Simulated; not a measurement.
# Tb2B2Pd6, PBE: a self-consistent calculation at fixed positions

Program: an electronic-structure code (development build), plane waves with its own PAW datasets. The cell matches entry 1511299 of the Crystallography Open Database, at 1.001 times its volume per atom.

## Input

Lengths are in Å, energies in eV and positions fractional. Keys for the starting density, mixing and convergence are left out.

```yaml
crystal:
  lattice:
    - [4.1391767, 0.0, 0.0]
    - [0.0, 8.27835341, 0.0]
    - [0.0, 0.0, 4.1391767]
  atoms:
    - { symbol: Tb, position: [0.0, 0.0, 0.0] }
    - { symbol: Tb, position: [0.0, 0.5, 0.0] }
    - { symbol: B, position: [0.5, 0.25, 0.5] }
    - { symbol: B, position: [0.5, 0.75, 0.5] }
    - { symbol: Pd, position: [0.0, 0.25, 0.5] }
    - { symbol: Pd, position: [0.0, 0.75, 0.5] }
    - { symbol: Pd, position: [0.5, 0.0, 0.5] }
    - { symbol: Pd, position: [0.5, 0.5, 0.5] }
    - { symbol: Pd, position: [0.5, 0.25, 0.0] }
    - { symbol: Pd, position: [0.5, 0.75, 0.0] }
kpoints:
  mp_grid: { grid: [4, 2, 4], shift: [0.5, 0.0, 0.5] }
magnetization:
  spin_polarized: true
scf:
  occupations: { method: fermi_dirac }
hamiltonian:
  pseudopotentials: { kind: paw }
  xc: pbe
basis:
  ecutwfc: 420
```

## Result

- Free energy: -62041.1487 eV per cell, -6204.1149 eV per atom (its zero depends on the PAW datasets)
- Energy extrapolated to zero smearing: -62040.8868 eV per cell
- Valence electrons: 152
- k-points at the start of the run: 6
- Spin: collinear
- Total spin moment of the cell: about 11.9 μB

Electrons near each atom are the smooth valence density's integral over a sphere (radii in Å: Tb 1.40, B 1.15, Pd 1.40). The spheres may overlap, only waves up to 11 Å⁻¹ are summed, and the values aren't ionic charges. The spin moments are the program's own, from other spheres that don't overlap.

| Atom | Electrons | Spin moment, μB |
|---|---|---|
| Tb 1 | 16.89 | 5.79 |
| Tb 2 | 16.89 | 5.79 |
| B 3 | 3.47 | 0.01 |
| B 4 | 3.47 | 0.01 |
| Pd 5 | 17.71 | 0.01 |
| Pd 6 | 17.71 | 0.01 |
| Pd 7 | 17.70 | 0.02 |
| Pd 8 | 17.70 | 0.02 |
| Pd 9 | 17.71 | 0.01 |
| Pd 10 | 17.71 | 0.01 |

Long-wave Fourier components of the smooth valence density, as its integral over the cell times exp(-iG·r), in electrons:

| h k l | d, Å | Re | Im |
|---|---|---|---|
| 0 2 0 | 4.139 | -3.99 | 0.00 |
| 0 0 1 | 4.139 | -3.99 | 0.00 |
| 1 0 0 | 4.139 | -3.99 | 0.00 |
| 0 2 1 | 2.927 | 2.39 | 0.00 |
| 0 2 -1 | 2.927 | 2.39 | 0.00 |
| 1 2 0 | 2.927 | 2.39 | 0.00 |
| 1 -2 0 | 2.927 | 2.39 | 0.00 |
| 1 0 1 | 2.927 | 2.39 | 0.00 |
| 1 0 -1 | 2.927 | 2.39 | 0.00 |
| 1 2 1 | 2.390 | 73.1 | 0.00 |
| 1 2 -1 | 2.390 | 73.1 | 0.00 |
| 1 -2 1 | 2.390 | 73.1 | 0.00 |
| 1 -2 -1 | 2.390 | 73.1 | 0.00 |
| 0 4 0 | 2.070 | 63.5 | 0.00 |

This state isn't known to be the ground state. An open f shell has many self-consistent states, and a run often ends in a higher one.
